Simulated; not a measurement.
# Si2CaZn2, PBE: a self-consistent calculation at fixed positions

Program: an electronic-structure code (development build), plane waves with its own PAW datasets. The cell is a known structure type with other elements put in, at an estimated volume. It was generated, and needn't be a real material.

## Input

Lengths are in Å, energies in eV and positions fractional. Keys for the starting density, mixing and convergence are left out.

```yaml
crystal:
  lattice:
    - [0.0, 4.126238, 0.0]
    - [4.126238, 0.0, 0.0]
    - [2.063119, 2.063119, -5.317064]
  atoms:
    - { symbol: Si, position: [0.386, 0.386, 0.228] }
    - { symbol: Si, position: [0.614, 0.614, 0.772] }
    - { symbol: Ca, position: [0.0, 0.0, 0.0] }
    - { symbol: Zn, position: [0.75, 0.25, 0.5] }
    - { symbol: Zn, position: [0.25, 0.75, 0.5] }
kpoints:
  mp_grid: { grid: [5, 5, 4], shift: [0.0, 0.0, 0.5] }
magnetization:
  spin_polarized: false
scf:
  occupations: { method: fermi_dirac }
  lower_state_search: "off"
hamiltonian:
  pseudopotentials: { kind: paw }
  xc: pbe
basis:
  ecutwfc: 420
```

## Result

- Free energy: -9727.9582 eV per cell, -1945.5916 eV per atom (its zero depends on the PAW datasets)
- Energy extrapolated to zero smearing: -9727.9311 eV per cell
- Valence electrons: 42
- k-points at the start of the run: 30
- Spin: not polarised

Electrons near each atom are the smooth valence density's integral over a sphere (radii in Å: Si 1.40, Ca 1.40, Zn 1.40). The spheres may overlap, only waves up to 11 Å⁻¹ are summed, and the values aren't ionic charges.

| Atom | Electrons |
|---|---|
| Si 1 | 3.48 |
| Si 2 | 3.48 |
| Ca 3 | 8.49 |
| Zn 4 | 11.41 |
| Zn 5 | 11.41 |

Long-wave Fourier components of the smooth valence density, as its integral over the cell times exp(-iG·r), in electrons:

| h k l | d, Å | Re | Im |
|---|---|---|---|
| 0 0 1 | 5.317 | -12.3 | 0.00 |
| 0 1 0 | 3.847 | 3.88 | 0.00 |
| 0 1 1 | 3.847 | 3.88 | 0.00 |
| 1 0 0 | 3.847 | 3.88 | 0.00 |
| 1 0 1 | 3.847 | 3.88 | 0.00 |
| 1 1 1 | 2.918 | -9.24 | 0.00 |
| 1 -1 0 | 2.918 | -9.24 | 0.00 |
| 0 1 2 | 2.689 | 5.93 | 0.00 |
| 0 1 -1 | 2.689 | 5.93 | 0.00 |
| 1 0 2 | 2.689 | 5.93 | 0.00 |
| 1 0 -1 | 2.689 | 5.93 | 0.00 |
| 0 0 2 | 2.659 | 19.2 | 0.00 |
| 1 1 0 | 2.558 | 20.3 | 0.00 |
| 1 1 2 | 2.558 | 20.3 | 0.00 |

This state isn't known to be the ground state.
